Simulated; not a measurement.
# Te4Rh6, PBE: a self-consistent calculation at fixed positions

Program: an electronic-structure code (development build), plane waves with its own PAW datasets. The cell is strained, with displaced atoms. It was generated, and needn't be a real material.

## Input

Lengths are in Å, energies in eV and positions fractional. Keys for the starting density, mixing and convergence are left out.

```yaml
crystal:
  lattice:
    - [-7.673698, -0.016618, -0.029443]
    - [0.014147, -0.010056, 3.651016]
    - [0.020515, 6.209992, 1.808582]
  atoms:
    - { symbol: Te, position: [0.749606, 0.250949, 0.492772] }
    - { symbol: Te, position: [0.234279, 0.745555, 0.511757] }
    - { symbol: Rh, position: [0.943103, 0.65457, 0.691003] }
    - { symbol: Rh, position: [0.055514, 0.350128, 0.322754] }
    - { symbol: Rh, position: [0.425361, 0.362595, 0.324318] }
    - { symbol: Rh, position: [0.566084, 0.636582, 0.68042] }
    - { symbol: Te, position: [0.991763, 0.024776, 0.001455] }
    - { symbol: Te, position: [0.505665, 0.005757, 0.002012] }
    - { symbol: Rh, position: [0.747925, 0.484261, 0.065682] }
    - { symbol: Rh, position: [0.251541, 0.553861, 0.925612] }
kpoints:
  mp_grid: { grid: [3, 5, 3], shift: [0.5, 0.5, 0.0] }
magnetization:
  spin_polarized: true
  magnetic_field: 37.61
scf:
  occupations: { method: fermi_dirac }
hamiltonian:
  pseudopotentials: { kind: paw }
  xc: pbe
basis:
  ecutwfc: 420
```

## Result

- Free energy: -66339.0257 eV per cell, -6633.9026 eV per atom (its zero depends on the PAW datasets)
- Energy extrapolated to zero smearing: -66338.9207 eV per cell
- Valence electrons: 166
- k-points at the start of the run: 23
- Spin: collinear, with every site's spin moment under 0.01 μB

Electrons near each atom are the smooth valence density's integral over a sphere (radii in Å: Te 1.40, Rh 1.40). The spheres may overlap, only waves up to 11 Å⁻¹ are summed, and the values aren't ionic charges.

| Atom | Electrons |
|---|---|
| Te 1 | 14.39 |
| Te 2 | 14.47 |
| Rh 3 | 16.55 |
| Rh 4 | 16.53 |
| Rh 5 | 16.40 |
| Rh 6 | 16.45 |
| Te 7 | 14.32 |
| Te 8 | 14.29 |
| Rh 9 | 16.53 |
| Rh 10 | 16.43 |

Long-wave Fourier components of the smooth valence density, as its integral over the cell times exp(-iG·r), in electrons:

| h k l | d, Å | Re | Im |
|---|---|---|---|
| 1 0 0 | 7.673 | 2.11 | 0.68 |
| 0 0 1 | 6.215 | 2.07 | 1.57 |
| 1 0 -1 | 4.840 | 5.25 | 2.03 |
| 1 0 1 | 4.819 | -7.27 | 2.26 |
| 2 0 0 | 3.837 | 10.1 | -0.95 |
| 0 1 0 | 3.508 | -32.3 | 0.95 |
| 0 1 1 | 3.498 | -25.3 | 0.76 |
| 2 0 -1 | 3.271 | 3.24 | 2.13 |
| 2 0 1 | 3.258 | 7.72 | 2.29 |
| 1 -1 0 | 3.198 | -9.67 | 1.05 |
| 1 -1 -1 | 3.193 | 6.10 | 2.40 |
| 1 1 0 | 3.183 | 12.0 | 0.64 |
| 1 1 1 | 3.172 | -11.5 | -0.32 |
| 0 0 2 | 3.107 | 23.7 | 1.52 |

This state isn't known to be the ground state.
